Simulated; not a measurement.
# Se7B2Sc3Na, a composed functional: a self-consistent calculation at fixed positions

Program: an electronic-structure code (development build), plane waves with its own PAW datasets. The cell is a crystal's, with a point defect. It was generated, and needn't be a real material.

## Input

Lengths are in Å, energies in eV and positions fractional. Keys for the starting density, mixing and convergence are left out.

```yaml
crystal:
  lattice:
    - [7.758022, 0.193771, -0.004597]
    - [-3.7112, 6.722582, 0.12187]
    - [-0.003705, 0.111279, 6.516951]
  atoms:
    - { symbol: Se, position: [0.702846, 0.326322, 0.21103] }
    - { symbol: Se, position: [0.643804, 0.800844, 0.240218] }
    - { symbol: Se, position: [0.147562, 0.810976, 0.223241] }
    - { symbol: Se, position: [0.216506, 0.374146, 0.221876] }
    - { symbol: Se, position: [0.815916, 0.644656, 0.755866] }
    - { symbol: Se, position: [0.828152, 0.177502, 0.773337] }
    - { symbol: Se, position: [0.341148, 0.158349, 0.760037] }
    - { symbol: B, position: [0.311663, 0.672177, 0.339665] }
    - { symbol: B, position: [0.661351, 0.291147, 0.596454] }
    - { symbol: Sc, position: [0.491429, 0.995936, 0.975381] }
    - { symbol: Sc, position: [0.989739, 0.510098, 0.941939] }
    - { symbol: Sc, position: [0.495831, 0.534417, 0.002544] }
    - { symbol: Na, position: [0.985831, 0.03392, 0.518571] }
kpoints:
  mp_grid: { grid: [3, 3, 3], shift: [0.0, 0.5, 0.0] }
magnetization:
  spin_polarized: false
scf:
  occupations: { method: fermi_dirac }
  lower_state_search: "off"
hamiltonian:
  pseudopotentials: { kind: paw }
  xc: { exchange: pbe, correlation: vwn5 }
total_charge: 2
basis:
  ecutwfc: 420
```

## Result

- Free energy: -46866.9374 eV per cell, -3605.1490 eV per atom (its zero depends on the PAW datasets)
- Energy extrapolated to zero smearing: -46866.9235 eV per cell
- Valence electrons: 158
- k-points at the start of the run: 14
- Spin: not polarised

Electrons near each atom are the smooth valence density's integral over a sphere (radii in Å: Se 1.40, B 1.15, Sc 1.40, Na 1.40). The spheres may overlap, only waves up to 11 Å⁻¹ are summed, and the values aren't ionic charges.

| Atom | Electrons |
|---|---|
| Se 1 | 14.90 |
| Se 2 | 14.99 |
| Se 3 | 14.96 |
| Se 4 | 15.06 |
| Se 5 | 15.06 |
| Se 6 | 15.13 |
| Se 7 | 14.96 |
| B 8 | 2.31 |
| B 9 | 2.15 |
| Sc 10 | 9.45 |
| Sc 11 | 9.60 |
| Sc 12 | 9.60 |
| Na 13 | 8.26 |

Long-wave Fourier components of the smooth valence density, as its integral over the cell times exp(-iG·r), in electrons:

| h k l | d, Å | Re | Im |
|---|---|---|---|
| 1 0 0 | 6.885 | -0.14 | 14.2 |
| 0 1 0 | 6.810 | -4.56 | -9.08 |
| 1 -1 0 | 6.597 | -2.44 | -9.59 |
| 0 0 1 | 6.514 | 28.9 | -9.22 |
| 0 1 1 | 4.791 | 4.25 | 12.0 |
| 1 0 1 | 4.768 | -30.4 | 8.81 |
| 1 0 -1 | 4.696 | 2.33 | -8.77 |
| 1 -1 -1 | 4.680 | -33.3 | -4.92 |
| 0 1 -1 | 4.628 | -34.6 | -10.2 |
| 1 -1 1 | 4.592 | 2.10 | 0.23 |
| 1 1 0 | 4.005 | -7.59 | -2.46 |
| 2 -1 0 | 3.875 | -12.1 | -11.4 |
| 1 -2 0 | 3.835 | -10.7 | -8.34 |
| 1 1 1 | 3.457 | -6.05 | -17.4 |

This state isn't known to be the ground state.
